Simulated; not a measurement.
# Ag12Sn4, a composed functional: a self-consistent calculation at fixed positions

Program: an electronic-structure code (development build), plane waves with its own PAW datasets. The cell is a slab in vacuum. It was generated, and needn't be a real material.

## Input

Lengths are in Å, energies in eV and positions fractional. Keys for the starting density, mixing and convergence are left out.

```yaml
crystal:
  lattice:
    - [4.883839, 0.0, 0.0]
    - [0.036369, 5.255395, 0.0]
    - [0.0, 0.0, 27.76778806]
  atoms:
    - { symbol: Ag, position: [0.251875, 0.666135, 0.30963598] }
    - { symbol: Ag, position: [0.27194, 0.682337, 0.53000549] }
    - { symbol: Ag, position: [0.259123, 0.659408, 0.41626541] }
    - { symbol: Ag, position: [0.253697, 0.670159, 0.64058554] }
    - { symbol: Ag, position: [0.721815, 0.337348, 0.41806216] }
    - { symbol: Ag, position: [0.75188, 0.337335, 0.63772219] }
    - { symbol: Ag, position: [0.749333, 0.335623, 0.30611009] }
    - { symbol: Ag, position: [0.758008, 0.349563, 0.52184972] }
    - { symbol: Ag, position: [0.761345, 0.813653, 0.36483255] }
    - { symbol: Ag, position: [0.76853, 0.833585, 0.58095317] }
    - { symbol: Ag, position: [0.248028, 0.171351, 0.47526546] }
    - { symbol: Ag, position: [0.269677, 0.169423, 0.69388991] }
    - { symbol: Sn, position: [0.238897, 0.171134, 0.36017802] }
    - { symbol: Sn, position: [0.25986, 0.175948, 0.57993668] }
    - { symbol: Sn, position: [0.774405, 0.847216, 0.47288172] }
    - { symbol: Sn, position: [0.74473, 0.853445, 0.68714594] }
kpoints:
  mp_grid: { grid: [4, 4, 1], shift: [0.5, 0.5, 0.0] }
magnetization:
  spin_polarized: false
scf:
  occupations: { method: fermi_dirac }
  lower_state_search: "off"
hamiltonian:
  pseudopotentials: { kind: paw }
  xc: { exchange: { rpbe: 0.18, rpw86: 0.82 }, correlation: vwn5 }
efield:
  axis: 3
  dipole_correction: true
  amplitude: 0.168
basis:
  ecutwfc: 420
```

## Result

- Free energy: -116695.2200 eV per cell, -7293.4512 eV per atom (its zero depends on the PAW datasets)
- Energy extrapolated to zero smearing: -116695.1142 eV per cell
- Valence electrons: 284
- k-points at the start of the run: 8
- Spin: not polarised

Electrons near each atom are the smooth valence density's integral over a sphere (radii in Å: Ag 1.40, Sn 1.40). The spheres may overlap, only waves up to 11 Å⁻¹ are summed, and the values aren't ionic charges.

| Atom | Electrons |
|---|---|
| Ag 1 | 17.97 |
| Ag 2 | 18.10 |
| Ag 3 | 18.09 |
| Ag 4 | 18.06 |
| Ag 5 | 18.10 |
| Ag 6 | 18.07 |
| Ag 7 | 17.95 |
| Ag 8 | 18.11 |
| Ag 9 | 18.05 |
| Ag 10 | 18.10 |
| Ag 11 | 18.11 |
| Ag 12 | 17.97 |
| Sn 13 | 12.23 |
| Sn 14 | 12.25 |
| Sn 15 | 12.29 |
| Sn 16 | 12.20 |

Long-wave Fourier components of the smooth valence density, as its integral over the cell times exp(-iG·r), in electrons:

| h k l | d, Å | Re | Im |
|---|---|---|---|
| 0 0 1 | 27.768 | -202 | -2.76 |
| 0 0 2 | 13.884 | 38.5 | 1.37 |
| 0 0 3 | 9.256 | 56.4 | 1.76 |
| 0 0 4 | 6.942 | -33.1 | -1.27 |
| 0 0 5 | 5.554 | -27.6 | -2.35 |
| 0 1 0 | 5.255 | -12.7 | 0.70 |
| 0 1 1 | 5.164 | 13.6 | 15.8 |
| 0 1 -1 | 5.164 | 4.29 | -20.2 |
| 0 1 2 | 4.915 | -2.66 | -7.75 |
| 0 1 -2 | 4.915 | 0.48 | 11.8 |
| 1 0 0 | 4.884 | -2.96 | -0.16 |
| 1 0 1 | 4.810 | 7.55 | -3.25 |
| 1 0 -1 | 4.810 | -4.51 | 0.21 |
| 0 0 6 | 4.628 | 36.3 | 1.97 |

This state isn't known to be the ground state.
